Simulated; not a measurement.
# TeTm, r2SCAN: a self-consistent calculation at fixed positions

Program: an electronic-structure code (development build), plane waves with its own PAW datasets. The cell matches entry 1539394 of the Crystallography Open Database, at 1.029 times its volume per atom.

## Input

Lengths are in Å, energies in eV and positions fractional. Keys for the starting density, mixing and convergence are left out.

```yaml
crystal:
  lattice:
    - [0.0, 3.1993143, 3.1993143]
    - [3.1993143, 0.0, 3.1993143]
    - [3.1993143, 3.1993143, 0.0]
  atoms:
    - { symbol: Te, position: [0.0, 0.0, 0.0] }
    - { symbol: Tm, position: [0.5, 0.5, 0.5] }
kpoints:
  mp_grid: { grid: [5, 5, 5], shift: [0.0, 0.0, 0.0] }
magnetization:
  spin_polarized: false
scf:
  occupations: { method: fermi_dirac }
  lower_state_search: standard
hamiltonian:
  pseudopotentials: { kind: paw }
  xc: r2scan
basis:
  ecutwfc: 500
```

## Result

- Free energy: -19920.4750 eV per cell, -9960.2375 eV per atom (its zero depends on the PAW datasets)
- Energy extrapolated to zero smearing: -19920.3216 eV per cell
- Valence electrons: 39
- k-points at the start of the run: 63 (the crystal's symmetry wasn't imposed)
- Spin: not polarised

Electrons near each atom are the smooth valence density's integral over a sphere (radii in Å: Te 1.40, Tm 1.40). The spheres may overlap, only waves up to 11 Å⁻¹ are summed, and the values aren't ionic charges.

| Atom | Electrons |
|---|---|
| Te 1 | 14.29 |
| Tm 2 | 20.79 |

Long-wave Fourier components of the smooth valence density, as its integral over the cell times exp(-iG·r), in electrons:

| h k l | d, Å | Re | Im |
|---|---|---|---|
| 0 0 1 | 3.694 | -6.42 | 0.00 |
| 0 1 0 | 3.694 | -6.42 | 0.00 |
| 1 0 0 | 3.694 | -6.42 | 0.00 |
| 1 1 1 | 3.694 | -6.42 | 0.00 |
| 0 1 1 | 3.199 | 26.3 | 0.00 |
| 1 0 1 | 3.199 | 26.3 | 0.00 |
| 1 1 0 | 3.199 | 26.3 | 0.00 |
| 0 1 -1 | 2.262 | 20.1 | 0.00 |
| 1 0 -1 | 2.262 | 20.1 | 0.00 |
| 1 1 2 | 2.262 | 20.1 | 0.00 |
| 1 2 1 | 2.262 | 20.1 | 0.00 |
| 1 -1 0 | 2.262 | 20.1 | 0.00 |
| 2 1 1 | 2.262 | 20.1 | 0.00 |
| 0 1 2 | 1.929 | -5.75 | 0.00 |

This state isn't known to be the ground state.
